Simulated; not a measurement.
# Co2In4Se8, PBE: a self-consistent calculation at fixed positions

Program: an electronic-structure code (development build), plane waves with its own PAW datasets. The cell is a known structure type with other elements put in, at an estimated volume. It was generated, and needn't be a real material.

## Input

Lengths are in Å, energies in eV and positions fractional. Keys for the starting density, mixing and convergence are left out.

```yaml
crystal:
  lattice:
    - [0.0, 5.474126, 5.474126]
    - [5.474126, 0.0, 5.474126]
    - [5.474126, 5.474126, 0.0]
  atoms:
    - { symbol: Co, position: [0.0, 0.0, 0.0], spin: 3.0 }
    - { symbol: Co, position: [0.25, 0.25, 0.25], spin: -3.0 }
    - { symbol: In, position: [0.625, 0.625, 0.625] }
    - { symbol: In, position: [0.125, 0.625, 0.625] }
    - { symbol: In, position: [0.625, 0.625, 0.125] }
    - { symbol: In, position: [0.625, 0.125, 0.625] }
    - { symbol: Se, position: [0.384, 0.384, 0.384] }
    - { symbol: Se, position: [0.402, 0.866, 0.866] }
    - { symbol: Se, position: [0.384, 0.384, 0.848] }
    - { symbol: Se, position: [0.866, 0.402, 0.866] }
    - { symbol: Se, position: [0.848, 0.384, 0.384] }
    - { symbol: Se, position: [0.866, 0.866, 0.866] }
    - { symbol: Se, position: [0.384, 0.848, 0.384] }
    - { symbol: Se, position: [0.866, 0.866, 0.402] }
kpoints:
  mp_grid: { grid: [3, 3, 3], shift: [0.0, 0.0, 0.0] }
magnetization:
  spin_polarized: true
scf:
  occupations: { method: fermi_dirac }
hamiltonian:
  pseudopotentials: { kind: paw }
  xc: pbe
basis:
  ecutwfc: 420
```

## Result

- Free energy: -76399.2344 eV per cell, -5457.0882 eV per atom (its zero depends on the PAW datasets)
- Energy extrapolated to zero smearing: -76399.1707 eV per cell
- Valence electrons: 214
- k-points at the start of the run: 4
- Spin: collinear

Electrons near each atom are the smooth valence density's integral over a sphere (radii in Å: Co 1.39, In 1.40, Se 1.40). The spheres may overlap, only waves up to 11 Å⁻¹ are summed, and the values aren't ionic charges. The spin moments are the program's own, from other spheres that don't overlap.

| Atom | Electrons | Spin moment, μB |
|---|---|---|
| Co 1 | 16.09 | 2.27 |
| Co 2 | 16.09 | -2.27 |
| In 3 | 11.60 | 0.00 |
| In 4 | 11.60 | 0.00 |
| In 5 | 11.60 | 0.00 |
| In 6 | 11.60 | 0.00 |
| Se 7 | 15.15 | -0.07 |
| Se 8 | 15.15 | 0.07 |
| Se 9 | 15.15 | -0.07 |
| Se 10 | 15.15 | 0.07 |
| Se 11 | 15.15 | -0.07 |
| Se 12 | 15.15 | 0.07 |
| Se 13 | 15.15 | -0.07 |
| Se 14 | 15.15 | 0.07 |

Long-wave Fourier components of the smooth valence density, as its integral over the cell times exp(-iG·r), in electrons:

| h k l | d, Å | Re | Im |
|---|---|---|---|
| 0 1 0 | 6.321 | -7.09 | 7.09 |
| 1 0 0 | 6.321 | -7.09 | 7.09 |
| 1 1 1 | 6.321 | -7.09 | -7.09 |
| 0 0 1 | 6.321 | -7.09 | 7.09 |
| 1 2 1 | 3.871 | 29.0 | 0.00 |
| 2 1 1 | 3.871 | 29.0 | 0.00 |
| 0 1 -1 | 3.871 | 29.0 | 0.00 |
| 1 0 -1 | 3.871 | 29.0 | 0.00 |
| 1 1 2 | 3.871 | 29.0 | 0.00 |
| 1 -1 0 | 3.871 | 29.0 | 0.00 |
| 0 2 1 | 3.301 | 22.7 | 22.7 |
| 1 2 0 | 3.301 | 22.7 | 22.7 |
| 1 2 2 | 3.301 | 22.7 | -22.7 |
| 2 0 1 | 3.301 | 22.7 | 22.7 |

This state isn't known to be the ground state.
